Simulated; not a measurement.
# Ti2Ta, ωPBEh: a self-consistent calculation at fixed positions

Program: an electronic-structure code (development build), plane waves with its own PAW datasets. The cell is a known structure type with other elements put in, at an estimated volume. It was generated, and needn't be a real material.

## Input

Lengths are in Å, energies in eV and positions fractional. Keys for the starting density, mixing and convergence are left out.

```yaml
crystal:
  lattice:
    - [0.0, 0.0, 3.774519]
    - [2.88417, 0.0, 0.0]
    - [1.442085, 4.18135, -1.887259]
  atoms:
    - { symbol: Ti, position: [0.339, 0.661, 0.678], spin: 1.0 }
    - { symbol: Ti, position: [0.661, 0.339, 0.322], spin: -1.0 }
    - { symbol: Ta, position: [0.0, 0.0, 0.0], spin: 0.0 }
kpoints:
  mp_grid: { grid: [5, 7, 4], shift: [0, 0, 0] }
magnetization:
  spin_polarized: true
scf:
  occupations: { method: fermi_dirac, width: 0.0701 }
hamiltonian:
  pseudopotentials: { kind: paw }
  xc: wpbeh
basis:
  ecutwfc: 420
```

## Result

- Free energy: -14921.7887 eV per cell, -4973.9296 eV per atom (its zero depends on the PAW datasets)
- Energy extrapolated to zero smearing: -14921.7671 eV per cell
- Valence electrons: 37
- k-points at the start of the run: 71
- Spin: collinear, with every site's spin moment under 0.01 μB

Electrons near each atom are the smooth valence density's integral over a sphere (radii in Å: Ti 1.40, Ta 1.40). The spheres may overlap, only waves up to 11 Å⁻¹ are summed, and the values aren't ionic charges.

| Atom | Electrons |
|---|---|
| Ti 1 | 11.32 |
| Ti 2 | 11.32 |
| Ta 3 | 11.58 |

Long-wave Fourier components of the smooth valence density, as its integral over the cell times exp(-iG·r), in electrons:

| h k l | d, Å | Re | Im |
|---|---|---|---|
| 0 0 1 | 4.181 | 1.07 | 0.00 |
| 1 0 0 | 3.440 | -0.95 | 0.00 |
| 1 0 -1 | 3.440 | -0.96 | 0.00 |
| 0 1 0 | 2.727 | -1.32 | 0.00 |
| 0 1 1 | 2.727 | -1.32 | 0.00 |
| 1 1 0 | 2.292 | 15.6 | 0.00 |
| 1 -1 -1 | 2.292 | 15.6 | 0.00 |
| 1 0 1 | 2.242 | 15.1 | 0.00 |
| 1 0 -2 | 2.242 | 15.1 | 0.00 |
| 0 0 2 | 2.091 | -2.50 | 0.00 |
| 1 -1 0 | 2.010 | -0.75 | 0.00 |
| 1 1 1 | 2.010 | -0.74 | 0.00 |
| 1 1 -1 | 2.010 | -0.75 | 0.00 |
| 1 -1 -2 | 2.010 | -0.75 | 0.00 |

This state isn't known to be the ground state.
